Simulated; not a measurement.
# Ru6Al2C6, PBE: a self-consistent calculation at fixed positions

Program: an electronic-structure code (development build), plane waves with its own PAW datasets. The cell is a slab in vacuum. It was generated, and needn't be a real material.

## Input

Lengths are in Å, energies in eV and positions fractional. Keys for the starting density, mixing and convergence are left out.

```yaml
crystal:
  lattice:
    - [6.158983, 0.0, 0.0]
    - [-0.461575, -9.245151, 0.0]
    - [0.0, 0.0, 11.496247]
  atoms:
    - { symbol: Ru, position: [0.47686, 0.191977, 0.053018] }
    - { symbol: Ru, position: [0.012556, 0.190331, 0.064539] }
    - { symbol: Ru, position: [0.011699, 0.794554, 0.05654] }
    - { symbol: Ru, position: [0.502081, 0.798692, 0.053119] }
    - { symbol: Ru, position: [0.246391, 0.453717, 0.203634] }
    - { symbol: Ru, position: [0.740916, 0.541469, 0.203285] }
    - { symbol: Al, position: [0.269878, 0.996654, 0.18502] }
    - { symbol: Al, position: [0.760288, 0.992708, 0.207963] }
    - { symbol: C, position: [0.50428, 0.572498, 0.060178] }
    - { symbol: C, position: [0.998796, 0.558271, 0.062643] }
    - { symbol: C, position: [0.997105, 0.434006, 0.063982] }
    - { symbol: C, position: [0.511323, 0.428873, 0.070604] }
    - { symbol: C, position: [0.262351, 0.213125, 0.19398] }
    - { symbol: C, position: [0.761689, 0.796567, 0.196196] }
kpoints:
  mp_grid: { grid: [3, 2, 1], shift: [0.0, 0.5, 0.0] }
magnetization:
  spin_polarized: false
scf:
  occupations: { method: fermi_dirac }
  lower_state_search: "off"
hamiltonian:
  pseudopotentials: { kind: paw }
  xc: pbe
basis:
  ecutwfc: 420
```

## Result

- Free energy: -37825.8920 eV per cell, -2701.8494 eV per atom (its zero depends on the PAW datasets)
- Energy extrapolated to zero smearing: -37825.4899 eV per cell
- Valence electrons: 126
- k-points at the start of the run: 3
- Spin: not polarised

Electrons near each atom are the smooth valence density's integral over a sphere (radii in Å: Ru 1.40, Al 1.40, C 1.06). The spheres may overlap, only waves up to 11 Å⁻¹ are summed, and the values aren't ionic charges.

| Atom | Electrons |
|---|---|
| Ru 1 | 14.88 |
| Ru 2 | 14.81 |
| Ru 3 | 14.77 |
| Ru 4 | 14.81 |
| Ru 5 | 14.83 |
| Ru 6 | 14.82 |
| Al 7 | 2.10 |
| Al 8 | 2.22 |
| C 9 | 4.05 |
| C 10 | 4.50 |
| C 11 | 4.48 |
| C 12 | 4.05 |
| C 13 | 3.60 |
| C 14 | 3.56 |

Long-wave Fourier components of the smooth valence density, as its integral over the cell times exp(-iG·r), in electrons:

| h k l | d, Å | Re | Im |
|---|---|---|---|
| 0 0 1 | 11.496 | 85.1 | -69.2 |
| 0 1 0 | 9.245 | -16.2 | 0.28 |
| 0 1 1 | 7.205 | -1.35 | 19.9 |
| 0 1 -1 | 7.205 | 0.31 | -18.5 |
| 1 0 0 | 6.151 | -0.51 | -3.58 |
| 0 0 2 | 5.748 | 19.8 | -68.1 |
| 1 0 1 | 5.424 | -1.58 | -4.03 |
| 1 0 -1 | 5.424 | 0.62 | -2.92 |
| 1 -1 0 | 5.243 | 15.8 | -1.60 |
| 1 1 0 | 5.007 | -15.5 | -1.50 |
| 0 1 2 | 4.881 | 20.7 | 9.72 |
| 0 1 -2 | 4.881 | 22.4 | -6.48 |
| 1 -1 1 | 4.771 | 5.41 | -15.7 |
| 1 -1 -1 | 4.771 | 5.49 | 12.1 |

This state isn't known to be the ground state.
